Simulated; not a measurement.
# BaHGeGa, r2SCAN with spin-orbit coupling: a self-consistent calculation at fixed positions

Program: an electronic-structure code (development build), plane waves with its own PAW datasets. The cell is a known structure type with other elements put in, then strained and with its atoms displaced. It was generated, and needn't be a real material.

## Input

Lengths are in Å, energies in eV and positions fractional. Keys for the starting density, mixing and convergence are left out.

```yaml
crystal:
  lattice:
    - [4.367581, 0.012284, -0.004419]
    - [-2.173152, 3.782034, 0.004576]
    - [-0.005415, 0.003348, 5.384683]
  atoms:
    - { symbol: Ba, position: [0.993333, 0.958531, 0.009502] }
    - { symbol: H, position: [0.616074, 0.305707, 0.862966] }
    - { symbol: Ge, position: [0.330798, 0.668707, 0.490727] }
    - { symbol: Ga, position: [0.671029, 0.362421, 0.493255] }
kpoints:
  mp_grid: { grid: [5, 5, 4], shift: [0.0, 0.5, 0.0] }
magnetization:
  noncollinear: true
  spin_orbit: true
scf:
  occupations: { method: methfessel_paxton, width: 0.176 }
hamiltonian:
  pseudopotentials: { kind: paw_fr }
  xc: r2scan
basis:
  ecutwfc: 500
```

## Result

- Free energy: -14056.9737 eV per cell, -3514.2434 eV per atom (its zero depends on the PAW datasets)
- Energy extrapolated to zero smearing: -14056.9739 eV per cell
- Valence electrons: 38
- k-points at the start of the run: 51
- Spin: spinor wavefunctions, with every site's spin moment under 0.01 μB

Electrons near each atom are the smooth valence density's integral over a sphere (radii in Å: Ba 1.40, H 0.66, Ge 1.40, Ga 1.40). The spheres may overlap, only waves up to 11 Å⁻¹ are summed, and the values aren't ionic charges.

| Atom | Electrons |
|---|---|
| Ba 1 | 7.38 |
| H 2 | 0.64 |
| Ge 3 | 13.04 |
| Ga 4 | 12.08 |

Long-wave Fourier components of the smooth valence density, as its integral over the cell times exp(-iG·r), in electrons:

| h k l | d, Å | Re | Im |
|---|---|---|---|
| 0 0 1 | 5.385 | -16.2 | -0.90 |
| 1 0 0 | 3.793 | -6.01 | 0.09 |
| 0 1 0 | 3.788 | -7.59 | 2.30 |
| 1 -1 0 | 3.775 | -5.05 | -1.96 |
| 1 0 -1 | 3.103 | 13.0 | 1.21 |
| 0 1 1 | 3.100 | 14.9 | -1.05 |
| 1 0 1 | 3.099 | 11.9 | 0.85 |
| 0 1 -1 | 3.096 | 13.3 | -1.29 |
| 1 -1 -1 | 3.094 | 11.2 | -1.10 |
| 1 -1 1 | 3.087 | 12.4 | -1.05 |
| 0 0 2 | 2.692 | 20.0 | 2.21 |
| 1 0 -2 | 2.197 | -5.57 | 1.18 |
| 0 1 2 | 2.196 | -6.82 | 0.29 |
| 1 -1 -2 | 2.194 | -5.55 | 0.45 |

This state isn't known to be the ground state.
